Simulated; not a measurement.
# Bi2Yb4, r2SCAN: a self-consistent calculation at fixed positions

Program: an electronic-structure code (development build), plane waves with its own PAW datasets. The cell is a known structure type with other elements put in, at an estimated volume. It was generated, and needn't be a real material.

## Input

Lengths are in Å, energies in eV and positions fractional. Keys for the starting density, mixing and convergence are left out.

```yaml
crystal:
  lattice:
    - [0.0, 4.722299, 0.0]
    - [4.722299, 0.0, 0.0]
    - [2.36115, 2.36115, -8.251438]
  atoms:
    - { symbol: Bi, position: [0.1322, 0.1322, 0.7356] }
    - { symbol: Yb, position: [0.658, 0.658, 0.684] }
    - { symbol: Yb, position: [0.3238, 0.3238, 0.3524] }
    - { symbol: Yb, position: [0.5, 0.0, 0.0] }
    - { symbol: Yb, position: [0.0, 0.5, 0.0] }
    - { symbol: Bi, position: [0.8549, 0.8549, 0.2902] }
kpoints:
  mp_grid: { grid: [4, 4, 2], shift: [0.5, 0.5, 0.0] }
magnetization:
  spin_polarized: false
scf:
  occupations: { method: gaussian, width: 0.0178 }
  lower_state_search: standard
hamiltonian:
  pseudopotentials: { kind: paw }
  xc: r2scan
basis:
  ecutwfc: 500
```

## Result

- Free energy: -80050.4276 eV per cell, -13341.7379 eV per atom (its zero depends on the PAW datasets)
- Energy extrapolated to zero smearing: -80050.4270 eV per cell
- Valence electrons: 126
- k-points at the start of the run: 12
- Spin: not polarised

Electrons near each atom are the smooth valence density's integral over a sphere (radii in Å: Bi 1.40, Yb 1.40). The spheres may overlap, only waves up to 11 Å⁻¹ are summed, and the values aren't ionic charges.

| Atom | Electrons |
|---|---|
| Bi 1 | 13.09 |
| Yb 2 | 22.02 |
| Yb 3 | 21.99 |
| Yb 4 | 22.10 |
| Yb 5 | 22.10 |
| Bi 6 | 13.03 |

Long-wave Fourier components of the smooth valence density, as its integral over the cell times exp(-iG·r), in electrons:

| h k l | d, Å | Re | Im |
|---|---|---|---|
| 0 0 1 | 8.251 | 17.9 | 2.97 |
| 0 1 0 | 4.540 | -5.46 | -0.53 |
| 1 0 0 | 4.540 | -5.46 | -0.53 |
| 0 1 1 | 4.540 | -5.46 | 0.53 |
| 1 0 1 | 4.540 | -5.46 | 0.53 |
| 0 0 2 | 4.126 | 0.51 | 7.53 |
| 0 1 2 | 3.583 | 19.2 | -4.19 |
| 0 1 -1 | 3.583 | 19.2 | 4.20 |
| 1 0 2 | 3.583 | 19.2 | -4.19 |
| 1 0 -1 | 3.583 | 19.2 | 4.20 |
| 1 1 1 | 3.339 | 17.9 | 0.00 |
| 1 -1 0 | 3.339 | 17.9 | 0.00 |
| 1 1 2 | 3.095 | -53.0 | 2.17 |
| 1 1 0 | 3.095 | -53.0 | -2.17 |

This state isn't known to be the ground state.
